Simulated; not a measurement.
# Sc6Si6Ir4, r2SCAN: a self-consistent calculation at fixed positions

Program: an electronic-structure code (development build), plane waves with its own PAW datasets. The cell is a known structure type with other elements put in, then strained and with its atoms displaced. It was generated, and needn't be a real material.

## Input

Lengths are in Å, energies in eV and positions fractional. Keys for the starting density, mixing and convergence are left out.

```yaml
crystal:
  lattice:
    - [4.159898, -0.038526, 0.09991]
    - [2.126825, -5.065537, 0.073394]
    - [-0.329027, 0.063441, -13.524663]
  atoms:
    - { symbol: Sc, position: [0.370164, 0.298856, 0.752398] }
    - { symbol: Sc, position: [0.669071, 0.71271, 0.242847] }
    - { symbol: Si, position: [0.413808, 0.1903, 0.944149] }
    - { symbol: Si, position: [0.571327, 0.796169, 0.462735] }
    - { symbol: Si, position: [0.585424, 0.791321, 0.046524] }
    - { symbol: Si, position: [0.36546, 0.210501, 0.549339] }
    - { symbol: Sc, position: [0.015482, 0.865004, 0.898885] }
    - { symbol: Sc, position: [0.934807, 0.162486, 0.395667] }
    - { symbol: Sc, position: [0.81981, 0.199061, 0.118978] }
    - { symbol: Sc, position: [0.154669, 0.841557, 0.608297] }
    - { symbol: Ir, position: [0.236441, 0.588117, 0.386952] }
    - { symbol: Ir, position: [0.768877, 0.429492, 0.894766] }
    - { symbol: Ir, position: [0.784625, 0.461173, 0.575356] }
    - { symbol: Ir, position: [0.249261, 0.554709, 0.110003] }
    - { symbol: Si, position: [0.668734, 0.684827, 0.747913] }
    - { symbol: Si, position: [0.310851, 0.356241, 0.259843] }
kpoints:
  mp_grid: { grid: [5, 4, 2], shift: [0.0, 0.5, 0.0] }
magnetization:
  spin_polarized: false
scf:
  occupations: { method: fermi_dirac, width: 0.0224 }
  lower_state_search: "off"
hamiltonian:
  pseudopotentials: { kind: paw }
  xc: r2scan
basis:
  ecutwfc: 500
```

## Result

- Free energy: -64485.5932 eV per cell, -4030.3496 eV per atom (its zero depends on the PAW datasets)
- Energy extrapolated to zero smearing: -64485.5849 eV per cell
- Valence electrons: 158
- k-points at the start of the run: 20
- Spin: not polarised

Electrons near each atom are the smooth valence density's integral over a sphere (radii in Å: Sc 1.40, Si 1.40, Ir 1.40). The spheres may overlap, only waves up to 11 Å⁻¹ are summed, and the values aren't ionic charges.

| Atom | Electrons |
|---|---|
| Sc 1 | 9.53 |
| Sc 2 | 9.60 |
| Si 3 | 3.65 |
| Si 4 | 4.00 |
| Si 5 | 3.56 |
| Si 6 | 3.74 |
| Sc 7 | 9.57 |
| Sc 8 | 9.54 |
| Sc 9 | 9.69 |
| Sc 10 | 9.63 |
| Ir 11 | 16.39 |
| Ir 12 | 16.15 |
| Ir 13 | 16.29 |
| Ir 14 | 16.30 |
| Si 15 | 3.54 |
| Si 16 | 4.36 |

Long-wave Fourier components of the smooth valence density, as its integral over the cell times exp(-iG·r), in electrons:

| h k l | d, Å | Re | Im |
|---|---|---|---|
| 0 0 1 | 13.512 | -1.55 | -3.85 |
| 0 0 2 | 6.756 | 10.6 | 1.62 |
| 0 1 0 | 5.045 | -37.8 | 1.44 |
| 0 1 -1 | 4.740 | -8.93 | -7.81 |
| 0 1 1 | 4.713 | 9.88 | 0.26 |
| 0 0 3 | 4.504 | -9.19 | 4.09 |
| 0 1 -2 | 4.059 | -3.50 | -2.99 |
| 0 1 2 | 4.026 | -0.15 | 1.76 |
| 1 1 0 | 3.868 | 23.6 | -0.34 |
| 1 0 0 | 3.818 | 10.4 | 2.95 |
| 1 1 -1 | 3.767 | -9.86 | 12.5 |
| 1 0 -1 | 3.714 | 4.85 | 6.16 |
| 1 1 1 | 3.672 | 11.2 | 6.01 |
| 1 0 1 | 3.635 | -10.1 | 6.70 |

This state isn't known to be the ground state.
